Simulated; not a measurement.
# Cu2La2Se2O2, r2SCAN: a self-consistent calculation at fixed positions

Program: an electronic-structure code (development build), plane waves with its own PAW datasets. The cell matches entry 1532344 of the Crystallography Open Database, at 1.028 times its volume per atom.

## Input

Lengths are in Å, energies in eV and positions fractional. Keys for the starting density, mixing and convergence are left out.

```yaml
crystal:
  lattice:
    - [4.10527436, 0.0, 0.0]
    - [0.0, 4.10527436, 0.0]
    - [0.0, 0.0, 8.88003087]
  atoms:
    - { symbol: Cu, position: [0.25, 0.75, 0.5] }
    - { symbol: Cu, position: [0.75, 0.25, 0.5] }
    - { symbol: La, position: [0.25, 0.25, 0.1398] }
    - { symbol: La, position: [0.75, 0.75, 0.8602] }
    - { symbol: Se, position: [0.25, 0.25, 0.6698] }
    - { symbol: Se, position: [0.75, 0.75, 0.3302] }
    - { symbol: O, position: [0.25, 0.75, 0.0] }
    - { symbol: O, position: [0.75, 0.25, 0.0] }
kpoints:
  mp_grid: { grid: [5, 5, 2], shift: [0.0, 0.0, 0.5] }
magnetization:
  spin_polarized: false
scf:
  occupations: { method: fermi_dirac }
hamiltonian:
  pseudopotentials: { kind: paw }
  xc: r2scan
basis:
  ecutwfc: 500
```

## Result

- Free energy: -37897.7717 eV per cell, -4737.2215 eV per atom (its zero depends on the PAW datasets)
- Energy extrapolated to zero smearing: -37897.7716 eV per cell
- Valence electrons: 104
- k-points at the start of the run: 6
- Spin: not polarised

Electrons near each atom are the smooth valence density's integral over a sphere (radii in Å: Cu 1.40, La 1.40, Se 1.40, O 0.95). The spheres may overlap, only waves up to 11 Å⁻¹ are summed, and the values aren't ionic charges.

| Atom | Electrons |
|---|---|
| Cu 1 | 18.44 |
| Cu 2 | 18.44 |
| La 3 | 8.23 |
| La 4 | 8.23 |
| Se 5 | 15.22 |
| Se 6 | 15.22 |
| O 7 | 5.74 |
| O 8 | 5.74 |

Long-wave Fourier components of the smooth valence density, as its integral over the cell times exp(-iG·r), in electrons:

| h k l | d, Å | Re | Im |
|---|---|---|---|
| 0 0 1 | 8.880 | -27.4 | 0.00 |
| 0 0 2 | 4.440 | 27.6 | 0.00 |
| 0 1 1 | 3.726 | 13.3 | 0.00 |
| 0 1 -1 | 3.726 | -13.3 | 0.00 |
| 1 0 1 | 3.726 | 13.3 | 0.00 |
| 1 0 -1 | 3.726 | -13.3 | 0.00 |
| 0 1 2 | 3.014 | -26.5 | 0.00 |
| 0 1 -2 | 3.014 | 26.5 | 0.00 |
| 1 0 2 | 3.014 | -26.5 | 0.00 |
| 1 0 -2 | 3.014 | 26.5 | 0.00 |
| 0 0 3 | 2.960 | -5.23 | 0.00 |
| 1 1 0 | 2.903 | 8.84 | 0.00 |
| 1 -1 0 | 2.903 | -8.84 | 0.00 |
| 1 1 1 | 2.759 | -13.9 | 0.00 |

This state isn't known to be the ground state.
